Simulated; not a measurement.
# Zr2S2Cu2, a composed functional: a self-consistent calculation at fixed positions

Program: an electronic-structure code (development build), plane waves with its own PAW datasets. The cell is a known structure type with other elements put in, at an estimated volume. It was generated, and needn't be a real material.

## Input

Lengths are in Å, energies in eV and positions fractional. Keys for the starting density, mixing and convergence are left out.

```yaml
crystal:
  lattice:
    - [3.48650611, 0.0, 0.0]
    - [0.0, 3.48650611, 0.0]
    - [0.0, 0.0, 7.7105053]
  atoms:
    - { symbol: Zr, position: [0.0, 0.5, 0.276] }
    - { symbol: Zr, position: [0.5, 0.0, 0.724] }
    - { symbol: S, position: [0.0, 0.5, 0.622] }
    - { symbol: S, position: [0.5, 0.0, 0.378] }
    - { symbol: Cu, position: [0.0, 0.0, 0.0], spin: 1.0 }
    - { symbol: Cu, position: [0.5, 0.5, 0.0], spin: 1.0 }
kpoints:
  mp_grid: { grid: [3, 3, 1], shift: [0, 0, 0] }
magnetization:
  spin_polarized: true
scf:
  occupations: { method: cold, width: 0.0247 }
hamiltonian:
  pseudopotentials: { kind: paw }
  xc: { preset: r2scan0, exx: 0.317 }
basis:
  ecutwfc: 500
```

## Result

The hybrid ran on the mesh above. Its free energy and density were then corrected to a 5×5×3 mesh, by adding the change that an r2SCAN run showed between the two meshes.

- Free energy: -23461.5335 eV per cell, -3910.2556 eV per atom (its zero depends on the PAW datasets)
- Valence electrons: 74
- Spin: collinear
- Total spin moment of the cell: about 1.6 μB

Electrons near each atom are the smooth valence density's integral over a sphere (radii in Å: Zr 1.40, S 1.32, Cu 1.40). The spheres may overlap, only waves up to 11 Å⁻¹ are summed, and the values aren't ionic charges. The spin moments are the program's own, from other spheres that don't overlap.

| Atom | Electrons | Spin moment, μB |
|---|---|---|
| Zr 1 | 10.08 | 0.31 |
| Zr 2 | 10.07 | 0.14 |
| S 3 | 5.63 | 0.00 |
| S 4 | 5.65 | 0.03 |
| Cu 5 | 18.84 | 0.00 |
| Cu 6 | 18.84 | 0.00 |

Long-wave Fourier components of the smooth valence density, as its integral over the cell times exp(-iG·r), in electrons:

| h k l | d, Å | Re | Im |
|---|---|---|---|
| 0 0 1 | 7.710 | 25.3 | -0.01 |
| 0 0 2 | 3.855 | 18.2 | 0.06 |
| 0 1 1 | 3.177 | -0.01 | 8.26 |
| 0 1 -1 | 3.177 | -0.01 | -8.26 |
| 1 0 1 | 3.177 | 0.01 | -8.26 |
| 1 0 -1 | 3.177 | 0.01 | 8.26 |
| 0 1 2 | 2.586 | 0.02 | 0.78 |
| 0 1 -2 | 2.586 | 0.02 | -0.78 |
| 1 0 2 | 2.586 | -0.02 | -0.78 |
| 1 0 -2 | 2.586 | -0.02 | 0.78 |
| 0 0 3 | 2.570 | 34.3 | 0.04 |
| 1 1 0 | 2.465 | 13.9 | 0.00 |
| 1 -1 0 | 2.465 | 13.9 | 0.00 |
| 1 1 1 | 2.348 | 29.2 | -0.03 |

This state isn't known to be the ground state.
